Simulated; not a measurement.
# V2Cl6, r2SCAN: a self-consistent calculation at fixed positions

Program: an electronic-structure code (development build), plane waves with its own PAW datasets. The cell is a crystal's, with a point defect. It was generated, and needn't be a real material. It carries a charge of -2 e.

## Input

Lengths are in Å, energies in eV and positions fractional. Keys for the starting density, mixing and convergence are left out.

```yaml
crystal:
  lattice:
    - [2.975014, 5.200531, 0.016284]
    - [-3.1144, 5.281006, 0.141738]
    - [-3.188551, 1.87487, 5.759564]
  atoms:
    - { symbol: V, position: [0.3352, 0.333741, 0.996269], spin: 2.0 }
    - { symbol: Cl, position: [0.663972, 0.664833, 0.00745], spin: 0.0 }
    - { symbol: Cl, position: [0.076742, 0.167279, 0.234727], spin: 0.0 }
    - { symbol: V, position: [0.748302, 0.841432, 0.229753], spin: 2.0 }
    - { symbol: Cl, position: [0.414399, 0.501745, 0.236416], spin: 0.0 }
    - { symbol: Cl, position: [0.926951, 0.816409, 0.759635], spin: 0.0 }
    - { symbol: Cl, position: [0.262833, 0.149541, 0.767654], spin: 0.0 }
    - { symbol: Cl, position: [0.58042, 0.48797, 0.76968], spin: 0.0 }
kpoints:
  mp_grid: { grid: [4, 4, 3], shift: [0.0, 0.5, 0.0] }
magnetization:
  spin_polarized: true
scf:
  occupations: { method: fermi_dirac }
hamiltonian:
  pseudopotentials: { kind: paw }
  xc: r2scan
total_charge: -2
basis:
  ecutwfc: 500
```

## Result

- Free energy: -12325.8558 eV per cell, -1540.7320 eV per atom (its zero depends on the PAW datasets)
- Energy extrapolated to zero smearing: -12325.8133 eV per cell
- Valence electrons: 70
- k-points at the start of the run: 24
- Spin: collinear
- Total spin moment of the cell: about 6.0 μB

Electrons near each atom are the smooth valence density's integral over a sphere (radii in Å: V 1.40, Cl 1.28). The spheres may overlap, only waves up to 11 Å⁻¹ are summed, and the values aren't ionic charges. The spin moments are the program's own, from other spheres that don't overlap.

| Atom | Electrons | Spin moment, μB |
|---|---|---|
| V 1 | 12.35 | 2.21 |
| Cl 2 | 6.53 | -0.39 |
| Cl 3 | 6.33 | -0.07 |
| V 4 | 11.93 | 2.90 |
| Cl 5 | 6.35 | -0.04 |
| Cl 6 | 6.37 | -0.02 |
| Cl 7 | 6.33 | -0.12 |
| Cl 8 | 6.38 | 0.03 |

Long-wave Fourier components of the smooth valence density, as the integral over the cell of the density times exp(-iG·r), in electrons:

| h k l | d, Å | Re | Im |
|---|---|---|---|
| 0 0 1 | 5.665 | 21.1 | -5.18 |
| 0 1 1 | 5.153 | -3.36 | -7.17 |
| 1 1 0 | 4.964 | -11.8 | 7.93 |
| 1 0 0 | 4.947 | -8.64 | 0.31 |
| 1 1 1 | 4.519 | -6.10 | 8.87 |
| 1 0 -1 | 4.479 | -14.0 | -3.50 |
| 0 1 0 | 4.409 | -4.70 | -0.22 |
| 0 1 2 | 3.406 | -6.88 | -9.70 |
| 1 0 1 | 3.258 | -1.16 | -3.42 |
| 1 1 -1 | 3.253 | -8.84 | 0.47 |
| 1 2 1 | 3.062 | -1.77 | 3.36 |
| 1 -1 -1 | 3.042 | -0.84 | 4.85 |
| 2 1 0 | 2.996 | -1.07 | -4.60 |
| 1 1 2 | 2.891 | -1.27 | 2.74 |

This state isn't known to be the ground state.
